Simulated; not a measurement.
# Ni2Ga4Gd2, PBE: a self-consistent calculation at fixed positions

Program: an electronic-structure code (development build), plane waves with its own PAW datasets. The cell is a known structure type with other elements put in, then strained and with its atoms displaced. It was generated, and needn't be a real material.

## Input

Lengths are in Å, energies in eV and positions fractional. Keys for the starting density, mixing and convergence are left out.

```yaml
crystal:
  lattice:
    - [4.233769, -0.077471, 0.068451]
    - [2.279181, -9.039339, 0.116579]
    - [-0.067487, 0.038757, -4.224516]
  atoms:
    - { symbol: Ni, position: [0.419233, 0.159739, 0.490486], spin: -1.58 }
    - { symbol: Ni, position: [0.593378, 0.83765, 0.501276], spin: 1.58 }
    - { symbol: Ga, position: [0.022986, 0.991862, 0.501507] }
    - { symbol: Gd, position: [0.140024, 0.721354, 0.999351], spin: -0.21 }
    - { symbol: Gd, position: [0.859952, 0.270142, 0.993282], spin: 0.21 }
    - { symbol: Ga, position: [0.29372, 0.429061, 0.489209] }
    - { symbol: Ga, position: [0.699571, 0.571919, 0.51188] }
    - { symbol: Ga, position: [0.500196, 0.997681, 0.009133] }
kpoints:
  mp_grid: { grid: [5, 2, 4], shift: [0.0, 0.0, 0.5] }
magnetization:
  spin_polarized: true
scf:
  occupations: { method: gaussian, width: 0.1883 }
  lower_state_search: "off"
hamiltonian:
  pseudopotentials: { kind: paw }
  xc: pbe
basis:
  ecutwfc: 420
```

## Result

- Free energy: -45480.5854 eV per cell, -5685.0732 eV per atom (its zero depends on the PAW datasets)
- Valence electrons: 124
- Spin: collinear
- Total spin moment of the cell: about 0.0 μB

Electrons near each atom are the smooth valence density's integral over a sphere (radii in Å: Ni 1.38, Ga 1.40, Gd 1.40). The spheres may overlap, only waves up to 11 Å⁻¹ are summed, and the values aren't ionic charges. The spin moments are the program's own, from other spheres that don't overlap.

| Atom | Electrons | Spin moment, μB |
|---|---|---|
| Ni 1 | 17.65 | 0.01 |
| Ni 2 | 17.70 | -0.01 |
| Ga 3 | 12.12 | 0.00 |
| Gd 4 | 15.62 | -6.97 |
| Gd 5 | 15.61 | 6.97 |
| Ga 6 | 12.17 | 0.00 |
| Ga 7 | 12.19 | 0.00 |
| Ga 8 | 12.12 | 0.00 |

Long-wave Fourier components of the smooth valence density, as its integral over the cell times exp(-iG·r), in electrons:

| h k l | d, Å | Re | Im |
|---|---|---|---|
| 0 1 0 | 8.995 | 15.8 | 0.90 |
| 0 2 0 | 4.497 | -4.64 | -0.28 |
| 0 0 1 | 4.222 | -26.0 | -0.63 |
| 1 1 0 | 4.151 | -13.6 | 0.16 |
| 1 0 0 | 4.085 | -16.1 | -0.59 |
| 0 1 -1 | 3.848 | -0.31 | 0.38 |
| 0 1 1 | 3.797 | -2.36 | -1.72 |
| 1 2 0 | 3.517 | -11.2 | -1.51 |
| 1 -1 0 | 3.400 | -6.95 | -0.88 |
| 0 2 -1 | 3.106 | -19.7 | -0.94 |
| 0 2 1 | 3.052 | -19.2 | -2.08 |
| 1 1 -1 | 3.014 | 20.7 | -1.17 |
| 0 3 0 | 2.998 | -4.13 | 1.89 |
| 1 0 -1 | 2.976 | 25.4 | -0.99 |

This state isn't known to be the ground state.
